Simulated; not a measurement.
# Ni6Y2, PBE: a self-consistent calculation at fixed positions

Program: an electronic-structure code (development build), plane waves with its own PAW datasets. The cell is a known structure type with other elements put in, then strained and with its atoms displaced. It was generated, and needn't be a real material.

## Input

Lengths are in Å, energies in eV and positions fractional. Keys for the starting density, mixing and convergence are left out.

```yaml
crystal:
  lattice:
    - [4.870314, 0.057233, 0.10093]
    - [0.057233, 4.912172, -0.024761]
    - [0.10093, -0.024761, 4.846391]
  atoms:
    - { symbol: Ni, position: [0.220532, 0.986912, 0.492951] }
    - { symbol: Ni, position: [0.508916, 0.741726, 0.982994] }
    - { symbol: Ni, position: [0.724265, 0.010043, 0.517882] }
    - { symbol: Ni, position: [0.499498, 0.248034, 0.984898] }
    - { symbol: Ni, position: [0.025536, 0.521938, 0.804798] }
    - { symbol: Ni, position: [0.008476, 0.493804, 0.246129] }
    - { symbol: "Y", position: [0.995625, 0.008529, 0.986293] }
    - { symbol: "Y", position: [0.502001, 0.536805, 0.519764] }
kpoints:
  mp_grid: { grid: [4, 4, 4], shift: [0.0, 0.0, 0.0] }
magnetization:
  spin_polarized: false
scf:
  occupations: { method: fermi_dirac }
  lower_state_search: "off"
hamiltonian:
  pseudopotentials: { kind: paw }
  xc: pbe
basis:
  ecutwfc: 420
```

## Result

- Free energy: -42735.4172 eV per cell, -5341.9271 eV per atom (its zero depends on the PAW datasets)
- Energy extrapolated to zero smearing: -42735.2704 eV per cell
- Valence electrons: 130
- k-points at the start of the run: 36
- Spin: not polarised

Electrons near each atom are the smooth valence density's integral over a sphere (radii in Å: Ni 1.38, Y 1.40). The spheres may overlap, only waves up to 11 Å⁻¹ are summed, and the values aren't ionic charges.

| Atom | Electrons |
|---|---|
| Ni 1 | 17.65 |
| Ni 2 | 17.73 |
| Ni 3 | 17.67 |
| Ni 4 | 17.63 |
| Ni 5 | 17.85 |
| Ni 6 | 17.70 |
| Y 7 | 9.32 |
| Y 8 | 9.30 |

Long-wave Fourier components of the smooth valence density, as its integral over the cell times exp(-iG·r), in electrons:

| h k l | d, Å | Re | Im |
|---|---|---|---|
| 0 1 0 | 4.911 | -0.35 | 3.30 |
| 1 0 0 | 4.866 | 0.16 | -2.19 |
| 0 0 1 | 4.843 | 5.80 | 5.09 |
| 1 0 1 | 3.507 | -12.6 | -4.51 |
| 1 1 0 | 3.498 | -14.1 | 3.28 |
| 0 1 -1 | 3.467 | -19.9 | -3.09 |
| 0 1 1 | 3.430 | -25.1 | 0.29 |
| 1 -1 0 | 3.416 | -17.1 | 3.10 |
| 1 0 -1 | 3.363 | -10.9 | 4.58 |
| 1 1 1 | 2.866 | -12.2 | 4.13 |
| 1 -1 1 | 2.841 | -3.23 | 1.21 |
| 1 1 -1 | 2.806 | -1.69 | 0.03 |
| 1 -1 -1 | 2.744 | -0.39 | -1.73 |
| 0 2 0 | 2.455 | 31.3 | -5.70 |

This state isn't known to be the ground state.
